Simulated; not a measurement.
# Cu8Br8, PBE: a self-consistent calculation at fixed positions

Program: an electronic-structure code (development build), plane waves with its own PAW datasets. The cell is a known structure type with other elements put in, then strained and with its atoms displaced. It was generated, and needn't be a real material.

## Input

Lengths are in Å, energies in eV and positions fractional. Keys for the starting density, mixing and convergence are left out.

```yaml
crystal:
  lattice:
    - [5.793877, -0.078943, 8.97692]
    - [0.028093, 3.790146, -0.051666]
    - [-5.042411, -0.159757, 8.980344]
  atoms:
    - { symbol: Cu, position: [0.178003, 0.316, 0.393341] }
    - { symbol: Cu, position: [0.830591, 0.86648, 0.088939] }
    - { symbol: Cu, position: [0.822689, 0.662093, 0.587744] }
    - { symbol: Cu, position: [0.180597, 0.092151, 0.912814] }
    - { symbol: Cu, position: [0.280034, 0.608266, 0.14713] }
    - { symbol: Cu, position: [0.685118, 0.107633, 0.371245] }
    - { symbol: Cu, position: [0.687925, 0.384251, 0.882366] }
    - { symbol: Cu, position: [0.29441, 0.803726, 0.644233] }
    - { symbol: Br, position: [0.092444, 0.112822, 0.630383] }
    - { symbol: Br, position: [0.913812, 0.691966, 0.882318] }
    - { symbol: Br, position: [0.925943, 0.802688, 0.353859] }
    - { symbol: Br, position: [0.077715, 0.312923, 0.121987] }
    - { symbol: Br, position: [0.451561, 0.857804, 0.162633] }
    - { symbol: Br, position: [0.54498, 0.322001, 0.31388] }
    - { symbol: Br, position: [0.552661, 0.110552, 0.84367] }
    - { symbol: Br, position: [0.481682, 0.640312, 0.658394] }
kpoints:
  mp_grid: { grid: [2, 5, 2], shift: [0.5, 0.0, 0.0] }
magnetization:
  spin_polarized: false
scf:
  occupations: { method: fermi_dirac }
  lower_state_search: "off"
hamiltonian:
  pseudopotentials: { kind: paw }
  xc: pbe
basis:
  ecutwfc: 420
```

## Result

- Free energy: -75260.3539 eV per cell, -4703.7721 eV per atom (its zero depends on the PAW datasets)
- Energy extrapolated to zero smearing: -75260.3346 eV per cell
- Valence electrons: 208
- k-points at the start of the run: 10
- Spin: not polarised

Electrons near each atom are the smooth valence density's integral over a sphere (radii in Å: Cu 1.40, Br 1.40). The spheres may overlap, only waves up to 11 Å⁻¹ are summed, and the values aren't ionic charges.

| Atom | Electrons |
|---|---|
| Cu 1 | 18.20 |
| Cu 2 | 18.62 |
| Cu 3 | 18.22 |
| Cu 4 | 18.50 |
| Cu 5 | 18.52 |
| Cu 6 | 18.56 |
| Cu 7 | 18.75 |
| Cu 8 | 18.40 |
| Br 9 | 6.10 |
| Br 10 | 6.49 |
| Br 11 | 6.15 |
| Br 12 | 6.37 |
| Br 13 | 6.24 |
| Br 14 | 6.35 |
| Br 15 | 6.54 |
| Br 16 | 6.17 |

Long-wave Fourier components of the smooth valence density, as the integral over the cell of the density times exp(-iG·r), in electrons:

| h k l | d, Å | Re | Im |
|---|---|---|---|
| 1 0 0 | 9.447 | 7.42 | -1.60 |
| 0 0 1 | 9.104 | 3.82 | -4.26 |
| 1 0 1 | 8.976 | 0.19 | -2.39 |
| 1 0 -1 | 5.413 | 3.91 | 2.25 |
| 2 0 1 | 5.332 | -2.38 | -0.27 |
| 1 0 2 | 5.147 | 0.34 | 6.13 |
| 2 0 0 | 4.723 | -66.9 | -9.50 |
| 0 0 2 | 4.552 | 8.33 | 1.40 |
| 2 0 2 | 4.488 | 61.8 | 1.72 |
| 0 1 0 | 3.789 | 5.24 | 7.76 |
| 2 0 -1 | 3.567 | 1.03 | -1.63 |
| 0 1 -1 | 3.532 | 14.5 | -1.24 |
| 3 0 1 | 3.528 | 0.85 | 5.15 |
| 1 -1 1 | 3.525 | 58.1 | -9.17 |

This state isn't known to be the ground state.
